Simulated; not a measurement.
# GaMn3C, r2SCAN: a self-consistent calculation at fixed positions

Program: an electronic-structure code (development build), plane waves with its own PAW datasets. The cell is strained, with displaced atoms. It was generated, and needn't be a real material.

## Input

Lengths are in Å, energies in eV and positions fractional. Keys for the starting density, mixing and convergence are left out.

```yaml
crystal:
  lattice:
    - [3.803041, -0.041459, 0.108913]
    - [-0.041459, 3.917315, -0.006703]
    - [0.108913, -0.006703, 3.838016]
  atoms:
    - { symbol: Ga, position: [0.959611, 0.953056, 0.979198] }
    - { symbol: Mn, position: [0.955218, 0.445075, 0.457985] }
    - { symbol: Mn, position: [0.529552, 0.006073, 0.490933] }
    - { symbol: Mn, position: [0.493006, 0.500927, 0.964174] }
    - { symbol: C, position: [0.525685, 0.476048, 0.518694] }
kpoints:
  mp_grid: { grid: [5, 5, 5], shift: [0.0, 0.0, 0.5] }
magnetization:
  spin_polarized: false
scf:
  occupations: { method: fermi_dirac, width: 0.0293 }
  lower_state_search: "off"
hamiltonian:
  pseudopotentials: { kind: paw }
  xc: r2scan
basis:
  ecutwfc: 500
```

## Result

- Free energy: -15751.0847 eV per cell, -3150.2169 eV per atom (its zero depends on the PAW datasets)
- Energy extrapolated to zero smearing: -15751.0749 eV per cell
- Valence electrons: 62
- k-points at the start of the run: 63
- Spin: not polarised

Electrons near each atom are the smooth valence density's integral over a sphere (radii in Å: Ga 1.40, Mn 1.40, C 1.06). The spheres may overlap, only waves up to 11 Å⁻¹ are summed, and the values aren't ionic charges.

| Atom | Electrons |
|---|---|
| Ga 1 | 12.29 |
| Mn 2 | 15.49 |
| Mn 3 | 15.23 |
| Mn 4 | 15.33 |
| C 5 | 4.69 |

Long-wave Fourier components of the smooth valence density, as its integral over the cell times exp(-iG·r), in electrons:

| h k l | d, Å | Re | Im |
|---|---|---|---|
| 0 1 0 | 3.917 | -4.28 | -1.89 |
| 0 0 1 | 3.833 | -4.43 | 0.57 |
| 1 0 0 | 3.798 | -5.04 | 8.04 |
| 1 0 1 | 2.778 | 1.98 | -6.52 |
| 1 -1 0 | 2.756 | 0.95 | 1.49 |
| 0 1 -1 | 2.743 | 1.04 | 6.07 |
| 0 1 1 | 2.736 | -1.36 | 6.95 |
| 1 1 0 | 2.698 | 1.80 | 1.24 |
| 1 0 -1 | 2.624 | 0.73 | 0.19 |
| 1 -1 1 | 2.285 | 31.0 | 4.68 |
| 1 1 1 | 2.248 | 25.8 | 12.2 |
| 1 -1 -1 | 2.193 | 29.5 | -6.65 |
| 1 1 -1 | 2.167 | 28.4 | 1.94 |
| 0 2 0 | 1.958 | 27.0 | 8.15 |

This state isn't known to be the ground state.
